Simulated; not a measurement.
# Os2Rh2, a composed functional: a self-consistent calculation at fixed positions

Program: an electronic-structure code (development build), plane waves with its own PAW datasets. The cell is a known structure type with other elements put in, at an estimated volume. It was generated, and needn't be a real material.

## Input

Lengths are in Å, energies in eV and positions fractional. Keys for the starting density, mixing and convergence are left out.

```yaml
crystal:
  lattice:
    - [3.3805741, 0.0, 0.0]
    - [-1.69028655, 2.92766299, 0.0]
    - [0.0, 0.0, 4.71231535]
  atoms:
    - { symbol: Os, position: [0.3333, 0.6667, 0.25] }
    - { symbol: Os, position: [0.6666, 0.3333, 0.75] }
    - { symbol: Rh, position: [0.0, 0.0, 0.0] }
    - { symbol: Rh, position: [0.0, 0.0, 0.5] }
kpoints:
  mp_grid: { grid: [6, 6, 4], shift: [0.0, 0.0, 0.5] }
magnetization:
  spin_polarized: false
scf:
  occupations: { method: fermi_dirac }
  lower_state_search: "off"
hamiltonian:
  pseudopotentials: { kind: paw }
  xc: { exchange: { b88: 0.26, rpw86: 0.74 }, correlation: vwn5 }
basis:
  ecutwfc: 420
```

## Result

- Free energy: -36044.1210 eV per cell, -9011.0303 eV per atom (its zero depends on the PAW datasets)
- Energy extrapolated to zero smearing: -36044.0396 eV per cell
- Valence electrons: 66
- k-points at the start of the run: 26
- Spin: not polarised

Electrons near each atom are the smooth valence density's integral over a sphere (radii in Å: Os 1.40, Rh 1.40). The spheres may overlap, only waves up to 11 Å⁻¹ are summed, and the values aren't ionic charges.

| Atom | Electrons |
|---|---|
| Os 1 | 16.23 |
| Os 2 | 16.23 |
| Rh 3 | 18.36 |
| Rh 4 | 18.36 |

Long-wave Fourier components of the smooth valence density, as its integral over the cell times exp(-iG·r), in electrons:

| h k l | d, Å | Re | Im |
|---|---|---|---|
| 1 0 0 | 2.928 | 12.1 | 0.00 |
| 1 -1 0 | 2.928 | 12.1 | 0.00 |
| 0 1 0 | 2.928 | 12.1 | 0.00 |
| 1 0 1 | 2.487 | -12.8 | 0.00 |
| 1 0 -1 | 2.487 | 12.8 | 0.00 |
| 1 -1 1 | 2.487 | 12.8 | 0.00 |
| 1 -1 -1 | 2.487 | -12.8 | 0.00 |
| 0 1 1 | 2.487 | 12.8 | 0.00 |
| 0 1 -1 | 2.487 | -12.8 | 0.00 |
| 0 0 2 | 2.356 | 3.37 | 0.00 |
| 1 0 2 | 1.836 | 15.9 | 0.00 |
| 1 0 -2 | 1.836 | 15.9 | 0.00 |
| 1 -1 2 | 1.836 | 15.9 | 0.00 |
| 1 -1 -2 | 1.836 | 15.9 | 0.00 |

This state isn't known to be the ground state.
